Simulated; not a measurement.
# Sr2MoMnO6F10As2, PBE: a self-consistent calculation at fixed positions

Program: an electronic-structure code (development build), plane waves with its own PAW datasets. The cell is a stack of two films. It was generated, and needn't be a real material.

## Input

Lengths are in Å, energies in eV and positions fractional. Keys for the starting density, mixing and convergence are left out.

```yaml
crystal:
  lattice:
    - [5.715033, 0.038329, 0.00786]
    - [2.890753, 4.959904, -0.020405]
    - [0.01643, -0.058623, 11.939305]
  atoms:
    - { symbol: Sr, position: [0.239669, 0.061518, 0.235639] }
    - { symbol: Sr, position: [0.834738, 0.811027, 0.043024] }
    - { symbol: Mo, position: [0.500976, 0.457113, 0.148779] }
    - { symbol: Mn, position: [0.837745, 0.778479, 0.330565] }
    - { symbol: O, position: [0.639452, 0.135092, 0.251298] }
    - { symbol: O, position: [0.302045, 0.798364, 0.051836] }
    - { symbol: O, position: [0.743426, 0.568009, 0.193444] }
    - { symbol: O, position: [0.315935, 0.283474, 0.043362] }
    - { symbol: O, position: [0.181753, 0.609213, 0.246102] }
    - { symbol: O, position: [0.821455, 0.258166, 0.051098] }
    - { symbol: F, position: [0.949641, 0.368286, 0.607151] }
    - { symbol: F, position: [0.34467, 0.652008, 0.889422] }
    - { symbol: F, position: [0.992281, 0.327401, 0.902751] }
    - { symbol: F, position: [0.306699, 0.640886, 0.629922] }
    - { symbol: F, position: [0.86639, 0.13238, 0.760693] }
    - { symbol: F, position: [0.463541, 0.32636, 0.467591] }
    - { symbol: F, position: [0.292797, 0.197496, 0.750272] }
    - { symbol: F, position: [0.492173, 0.812859, 0.467344] }
    - { symbol: F, position: [0.827853, 0.619961, 0.744577] }
    - { symbol: F, position: [0.959147, 0.835618, 0.480924] }
    - { symbol: As, position: [0.974101, 0.323636, 0.759531] }
    - { symbol: As, position: [0.343284, 0.648007, 0.479823] }
kpoints:
  mp_grid: { grid: [4, 4, 2], shift: [0.5, 0.5, 0.0] }
magnetization:
  spin_polarized: false
scf:
  occupations: { method: gaussian, width: 0.1941 }
  lower_state_search: "off"
hamiltonian:
  pseudopotentials: { kind: paw }
  xc: pbe
basis:
  ecutwfc: 420
```

## Result

- Free energy: -37133.3933 eV per cell, -1687.8815 eV per atom (its zero depends on the PAW datasets)
- Energy extrapolated to zero smearing: -37133.2166 eV per cell
- Valence electrons: 185
- k-points at the start of the run: 16
- Spin: not polarised

Electrons near each atom are the smooth valence density's integral over a sphere (radii in Å: Sr 1.40, Mo 1.40, Mn 1.40, O 0.95, F 0.96, As 1.40). The spheres may overlap, only waves up to 11 Å⁻¹ are summed, and the values aren't ionic charges.

| Atom | Electrons |
|---|---|
| Sr 1 | 8.03 |
| Sr 2 | 7.98 |
| Mo 3 | 13.24 |
| Mn 4 | 14.44 |
| O 5 | 5.63 |
| O 6 | 5.47 |
| O 7 | 5.68 |
| O 8 | 5.44 |
| O 9 | 5.65 |
| O 10 | 5.54 |
| F 11 | 6.75 |
| F 12 | 6.50 |
| F 13 | 6.79 |
| F 14 | 6.69 |
| F 15 | 6.97 |
| F 16 | 6.85 |
| F 17 | 6.88 |
| F 18 | 6.91 |
| F 19 | 7.06 |
| F 20 | 6.71 |
| As 21 | 19.85 |
| As 22 | 16.93 |

Long-wave Fourier components of the smooth valence density, as its integral over the cell times exp(-iG·r), in electrons:

| h k l | d, Å | Re | Im |
|---|---|---|---|
| 0 0 1 | 11.939 | -2.81 | -10.4 |
| 0 0 2 | 5.969 | -9.96 | -7.19 |
| 1 1 0 | 4.976 | 10.4 | -3.19 |
| 0 1 0 | 4.940 | -27.7 | 7.59 |
| 1 0 0 | 4.918 | 7.87 | -4.11 |
| 1 1 -1 | 4.597 | -31.4 | -6.41 |
| 1 1 1 | 4.589 | 27.1 | -15.5 |
| 0 1 -1 | 4.581 | -26.0 | -14.3 |
| 1 0 1 | 4.559 | 11.2 | 31.8 |
| 0 1 1 | 4.549 | 25.4 | -31.2 |
| 1 0 -1 | 4.536 | -0.65 | -20.8 |
| 0 0 3 | 3.980 | -16.0 | -22.1 |
| 1 1 -2 | 3.827 | 30.1 | 23.5 |
| 0 1 -2 | 3.825 | 11.2 | 11.4 |

This state isn't known to be the ground state.
